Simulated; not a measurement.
# YV2O8K3, a composed functional: a self-consistent calculation at fixed positions

Program: an electronic-structure code (development build), plane waves with its own PAW datasets. The cell is strained, with displaced atoms. It was generated, and needn't be a real material.

## Input

Lengths are in Å, energies in eV and positions fractional. Keys for the starting density, mixing and convergence are left out.

```yaml
crystal:
  lattice:
    - [5.74210408, -0.10489811, -0.07455929]
    - [-2.96189652, 5.09091181, 0.09627426]
    - [-0.096597, 0.08825583, 7.27137684]
  atoms:
    - { symbol: "Y", position: [0.01265494, 0.0074485, 0.49500773] }
    - { symbol: V, position: [0.66444941, 0.33242779, 0.7391547], spin: 2.0 }
    - { symbol: V, position: [0.33858404, 0.66961581, 0.25218012], spin: 2.0 }
    - { symbol: O, position: [0.65467423, 0.31216403, 0.96980149] }
    - { symbol: O, position: [0.31874073, 0.65829807, 0.05230418] }
    - { symbol: O, position: [0.34330457, 0.17763987, 0.66315274] }
    - { symbol: O, position: [0.82015435, 0.16667523, 0.66510895] }
    - { symbol: O, position: [0.82899266, 0.65186811, 0.66006698] }
    - { symbol: O, position: [0.13951035, 0.33545336, 0.34521543] }
    - { symbol: O, position: [0.17508903, 0.8137952, 0.33985265] }
    - { symbol: O, position: [0.63985878, 0.82436281, 0.34348358] }
    - { symbol: K, position: [0.6623197, 0.33144882, 0.30449475] }
    - { symbol: K, position: [0.34548495, 0.67503752, 0.70915804] }
    - { symbol: K, position: [0.00923544, 0.98066662, 0.01080354] }
kpoints:
  mp_grid: { grid: [4, 4, 3], shift: [0.0, 0.0, 0.0] }
magnetization:
  spin_polarized: true
scf:
  occupations: { method: tetrahedron }
hamiltonian:
  pseudopotentials: { kind: paw }
  xc: { exchange: rpbe, correlation: pbe }
basis:
  ecutwfc: 420
```

## Result

- Free energy: -18881.6957 eV per cell, -1348.6925 eV per atom (its zero depends on the PAW datasets)
- Valence electrons: 112
- k-points at the start of the run: 26
- Spin: collinear, with every site's spin moment under 0.01 μB

Electrons near each atom are the smooth valence density's integral over a sphere (radii in Å: Y 1.40, V 1.40, O 0.95, K 1.40). The spheres may overlap, only waves up to 11 Å⁻¹ are summed, and the values aren't ionic charges.

| Atom | Electrons |
|---|---|
| Y 1 | 9.66 |
| V 2 | 15.17 |
| V 3 | 16.26 |
| O 4 | 5.71 |
| O 5 | 6.06 |
| O 6 | 5.87 |
| O 7 | 5.76 |
| O 8 | 5.81 |
| O 9 | 5.81 |
| O 10 | 5.81 |
| O 11 | 5.90 |
| K 12 | 7.92 |
| K 13 | 7.89 |
| K 14 | 7.81 |

Long-wave Fourier components of the smooth valence density, as its integral over the cell times exp(-iG·r), in electrons:

| h k l | d, Å | Re | Im |
|---|---|---|---|
| 0 0 1 | 7.268 | -14.7 | -1.13 |
| 1 -1 0 | 5.064 | -5.74 | -0.53 |
| 0 1 0 | 5.035 | -3.36 | 0.14 |
| 1 0 0 | 4.910 | -4.61 | -0.83 |
| 1 -1 -1 | 4.223 | -23.3 | -1.77 |
| 0 1 1 | 4.184 | 12.3 | 1.30 |
| 0 1 -1 | 4.095 | -22.4 | 1.01 |
| 1 -1 1 | 4.090 | 11.9 | 0.17 |
| 1 0 -1 | 4.089 | 11.6 | 0.14 |
| 1 0 1 | 4.049 | -22.7 | -2.15 |
| 0 0 2 | 3.634 | -20.0 | -1.23 |
| 1 -1 -2 | 3.002 | 18.5 | -1.23 |
| 0 1 2 | 2.980 | 17.1 | -0.44 |
| 1 -2 0 | 2.944 | 36.3 | -0.72 |

This state isn't known to be the ground state.
